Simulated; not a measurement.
# Sr4N8Si4, r2SCAN: a self-consistent calculation at fixed positions

Program: an electronic-structure code (development build), plane waves with its own PAW datasets. The cell is strained, with displaced atoms. It was generated, and needn't be a real material.

## Input

Lengths are in Å, energies in eV and positions fractional. Keys for the starting density, mixing and convergence are left out.

```yaml
crystal:
  lattice:
    - [6.095495, 0.029755, -0.039693]
    - [0.03642, 7.373353, 0.007149]
    - [-2.271792, -0.005998, 5.229378]
  atoms:
    - { symbol: Sr, position: [0.336949, 0.554645, 0.157119] }
    - { symbol: Sr, position: [0.63519, 0.06168, 0.310001] }
    - { symbol: Sr, position: [0.703547, 0.427296, 0.858524] }
    - { symbol: Sr, position: [0.322688, 0.931032, 0.640265] }
    - { symbol: "N", position: [0.210189, 0.616212, 0.58862] }
    - { symbol: "N", position: [0.783794, 0.090246, 0.919665] }
    - { symbol: "N", position: [0.790534, 0.404168, 0.400411] }
    - { symbol: "N", position: [0.203494, 0.938159, 0.059679] }
    - { symbol: Si, position: [0.105555, 0.161229, 0.069267] }
    - { symbol: Si, position: [0.888822, 0.625312, 0.422132] }
    - { symbol: Si, position: [0.886725, 0.852153, 0.930056] }
    - { symbol: Si, position: [0.110216, 0.356544, 0.599808] }
    - { symbol: "N", position: [0.203707, 0.261961, 0.401271] }
    - { symbol: "N", position: [0.779551, 0.730993, 0.142511] }
    - { symbol: "N", position: [0.773985, 0.781348, 0.601263] }
    - { symbol: "N", position: [0.214378, 0.275944, 0.878365] }
kpoints:
  mp_grid: { grid: [3, 3, 4], shift: [0.5, 0.5, 0.0] }
magnetization:
  spin_polarized: false
scf:
  occupations: { method: fermi_dirac }
  lower_state_search: "off"
hamiltonian:
  pseudopotentials: { kind: paw }
  xc: r2scan
basis:
  ecutwfc: 500
```

## Result

- Free energy: -19873.7627 eV per cell, -1242.1102 eV per atom (its zero depends on the PAW datasets)
- Energy extrapolated to zero smearing: -19873.7627 eV per cell
- Valence electrons: 96
- k-points at the start of the run: 19
- Spin: not polarised

Electrons near each atom are the smooth valence density's integral over a sphere (radii in Å: Sr 1.40, N 1.02, Si 1.40). The spheres may overlap, only waves up to 11 Å⁻¹ are summed, and the values aren't ionic charges.

| Atom | Electrons |
|---|---|
| Sr 1 | 8.05 |
| Sr 2 | 8.07 |
| Sr 3 | 8.06 |
| Sr 4 | 8.07 |
| N 5 | 4.97 |
| N 6 | 5.01 |
| N 7 | 5.10 |
| N 8 | 5.06 |
| Si 9 | 5.18 |
| Si 10 | 5.77 |
| Si 11 | 4.80 |
| Si 12 | 6.03 |
| N 13 | 5.13 |
| N 14 | 5.14 |
| N 15 | 5.01 |
| N 16 | 5.32 |

Long-wave Fourier components of the smooth valence density, as the integral over the cell of the density times exp(-iG·r), in electrons:

| h k l | d, Å | Re | Im |
|---|---|---|---|
| 0 1 0 | 7.373 | -0.43 | -1.17 |
| 1 0 0 | 5.575 | 2.09 | 0.07 |
| 0 0 1 | 5.215 | 0.89 | -1.35 |
| 1 0 -1 | 4.931 | -1.97 | -0.65 |
| 1 1 0 | 4.468 | -4.86 | -1.23 |
| 1 -1 0 | 4.426 | 0.67 | 0.46 |
| 0 1 1 | 4.261 | 2.67 | -1.95 |
| 0 1 -1 | 4.253 | 2.96 | -3.62 |
| 1 1 -1 | 4.112 | 4.47 | -1.63 |
| 1 -1 -1 | 4.086 | 4.95 | 1.09 |
| 0 2 0 | 3.687 | 5.05 | 2.70 |
| 1 0 1 | 3.215 | 2.20 | 3.96 |
| 1 2 0 | 3.089 | -8.87 | 1.17 |
| 1 -2 0 | 3.061 | -8.29 | -2.04 |

This state isn't known to be the ground state.
